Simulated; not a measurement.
# Co2As4, a composed functional: a self-consistent calculation at fixed positions

Program: an electronic-structure code (development build), plane waves with its own PAW datasets. The cell is a known structure type with other elements put in, at an estimated volume. It was generated, and needn't be a real material.

## Input

Lengths are in Å, energies in eV and positions fractional. Keys for the starting density, mixing and convergence are left out.

```yaml
crystal:
  lattice:
    - [5.241869, 0.0, 0.0]
    - [0.0, 5.987244, 0.0]
    - [0.0, 0.0, 2.90325]
  atoms:
    - { symbol: Co, position: [0.0, 0.0, 0.0] }
    - { symbol: Co, position: [0.5, 0.5, 0.5] }
    - { symbol: As, position: [0.17067, 0.36607, 0.0] }
    - { symbol: As, position: [0.82933, 0.63393, 0.0] }
    - { symbol: As, position: [0.67067, 0.13393, 0.5] }
    - { symbol: As, position: [0.32933, 0.86607, 0.5] }
kpoints:
  mp_grid: { grid: [2, 2, 4], shift: [0, 0, 0] }
magnetization:
  spin_polarized: false
scf:
  occupations: { method: fermi_dirac }
hamiltonian:
  pseudopotentials: { kind: paw }
  xc:
    exchange: pbe
    correlation: pbe
    exx: { coeff: 0.452, omega: 0.274 }
basis:
  ecutwfc: 420
```

## Result

The hybrid ran on the mesh above. Its free energy and density were then corrected to a 4×3×6 mesh, by adding the change that a PBE run showed between the two meshes.

- Free energy: -29679.4802 eV per cell, -4946.5800 eV per atom (its zero depends on the PAW datasets)
- Valence electrons: 94
- k-points at the start of the run: 12
- Spin: not polarised

Electrons near each atom are the smooth valence density's integral over a sphere (radii in Å: Co 1.39, As 1.40). The spheres may overlap, only waves up to 11 Å⁻¹ are summed, and the values aren't ionic charges.

| Atom | Electrons |
|---|---|
| Co 1 | 17.20 |
| Co 2 | 17.20 |
| As 3 | 14.27 |
| As 4 | 14.27 |
| As 5 | 14.27 |
| As 6 | 14.27 |

Long-wave Fourier components of the smooth valence density, as its integral over the cell times exp(-iG·r), in electrons:

| h k l | d, Å | Re | Im |
|---|---|---|---|
| 1 1 0 | 3.944 | 13.6 | 0.00 |
| 1 -1 0 | 3.944 | 13.6 | 0.00 |
| 0 2 0 | 2.994 | 20.9 | 0.00 |
| 2 0 0 | 2.621 | 3.69 | 0.00 |
| 0 1 1 | 2.612 | -0.83 | 0.00 |
| 0 1 -1 | 2.612 | -0.83 | 0.00 |
| 1 2 0 | 2.600 | 31.5 | 0.00 |
| 1 -2 0 | 2.600 | -31.5 | 0.00 |
| 1 0 1 | 2.540 | 40.0 | 0.00 |
| 1 0 -1 | 2.540 | 40.0 | 0.00 |
| 2 1 0 | 2.401 | -21.3 | 0.00 |
| 2 -1 0 | 2.401 | 21.3 | 0.00 |
| 1 1 1 | 2.338 | -21.7 | 0.00 |
| 1 1 -1 | 2.338 | -21.7 | 0.00 |

This state isn't known to be the ground state.
